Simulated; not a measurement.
# Cl2B2N2H10, a composed functional: a self-consistent calculation at fixed positions

Program: an electronic-structure code (development build), plane waves with its own PAW datasets. The cell is strained, with displaced atoms. It was generated, and needn't be a real material.

## Input

Lengths are in Å, energies in eV and positions fractional. Keys for the starting density, mixing and convergence are left out.

```yaml
crystal:
  lattice:
    - [3.334246, 2.94647, -0.043332]
    - [3.366967, -2.983499, 0.022095]
    - [0.026271, 0.091588, -8.339328]
  atoms:
    - { symbol: Cl, position: [0.654422, 0.357923, 0.147188] }
    - { symbol: Cl, position: [0.333031, 0.642578, 0.655618] }
    - { symbol: B, position: [0.851866, 0.137519, 0.979334] }
    - { symbol: B, position: [0.136219, 0.8481, 0.476071] }
    - { symbol: "N", position: [0.092688, 0.896969, 0.050834] }
    - { symbol: "N", position: [0.904892, 0.116993, 0.548345] }
    - { symbol: H, position: [0.973218, 0.304733, 0.917727] }
    - { symbol: H, position: [0.038114, 0.680613, 0.402947] }
    - { symbol: H, position: [0.677626, 0.037716, 0.913119] }
    - { symbol: H, position: [0.316744, 0.966796, 0.404842] }
    - { symbol: H, position: [0.218925, 0.787233, 0.948206] }
    - { symbol: H, position: [0.778048, 0.213366, 0.448709] }
    - { symbol: H, position: [0.005003, 0.749322, 0.115547] }
    - { symbol: H, position: [0.983339, 0.257451, 0.6186] }
    - { symbol: H, position: [0.248619, 0.986395, 0.117077] }
    - { symbol: H, position: [0.745471, 0.015281, 0.617502] }
kpoints:
  mp_grid: { grid: [4, 4, 2], shift: [0.5, 0.0, 0.5] }
magnetization:
  spin_polarized: false
scf:
  occupations: { method: fermi_dirac }
  lower_state_search: "off"
hamiltonian:
  pseudopotentials: { kind: paw }
  xc: { exchange: { b88: 0.46, slater: 0.54 }, correlation: vwn5 }
basis:
  ecutwfc: 420
```

## Result

- Free energy: -3381.7113 eV per cell, -211.3570 eV per atom (its zero depends on the PAW datasets)
- Energy extrapolated to zero smearing: -3381.7113 eV per cell
- Valence electrons: 40
- k-points at the start of the run: 16
- Spin: not polarised

Electrons near each atom are the smooth valence density's integral over a sphere (radii in Å: Cl 1.28, B 1.15, N 1.02, H 0.66). The spheres may overlap, only waves up to 11 Å⁻¹ are summed, and the values aren't ionic charges.

| Atom | Electrons |
|---|---|
| Cl 1 | 6.34 |
| Cl 2 | 6.28 |
| B 3 | 3.98 |
| B 4 | 3.71 |
| N 5 | 5.60 |
| N 6 | 5.56 |
| H 7 | 0.89 |
| H 8 | 0.88 |
| H 9 | 0.89 |
| H 10 | 0.83 |
| H 11 | 0.81 |
| H 12 | 0.83 |
| H 13 | 1.04 |
| H 14 | 1.06 |
| H 15 | 0.95 |
| H 16 | 0.88 |

Long-wave Fourier components of the smooth valence density, as its integral over the cell times exp(-iG·r), in electrons:

| h k l | d, Å | Re | Im |
|---|---|---|---|
| 0 0 1 | 8.338 | 0.36 | -0.03 |
| 0 1 0 | 4.465 | 5.28 | -0.25 |
| 1 0 0 | 4.416 | 6.70 | -0.08 |
| 0 0 2 | 4.169 | 10.0 | -11.7 |
| 0 1 -1 | 3.956 | 2.66 | -1.53 |
| 1 0 1 | 3.936 | 2.81 | 2.62 |
| 0 1 1 | 3.916 | -2.04 | -1.86 |
| 1 0 -1 | 3.869 | -3.31 | 2.49 |
| 1 1 0 | 3.350 | 19.2 | 0.28 |
| 1 1 1 | 3.116 | -0.23 | 0.12 |
| 1 1 -1 | 3.102 | 0.68 | 0.08 |
| 0 1 -2 | 3.066 | 8.41 | -2.23 |
| 1 0 2 | 3.063 | 8.32 | 1.21 |
| 0 1 2 | 3.029 | 7.77 | 1.00 |

This state isn't known to be the ground state.
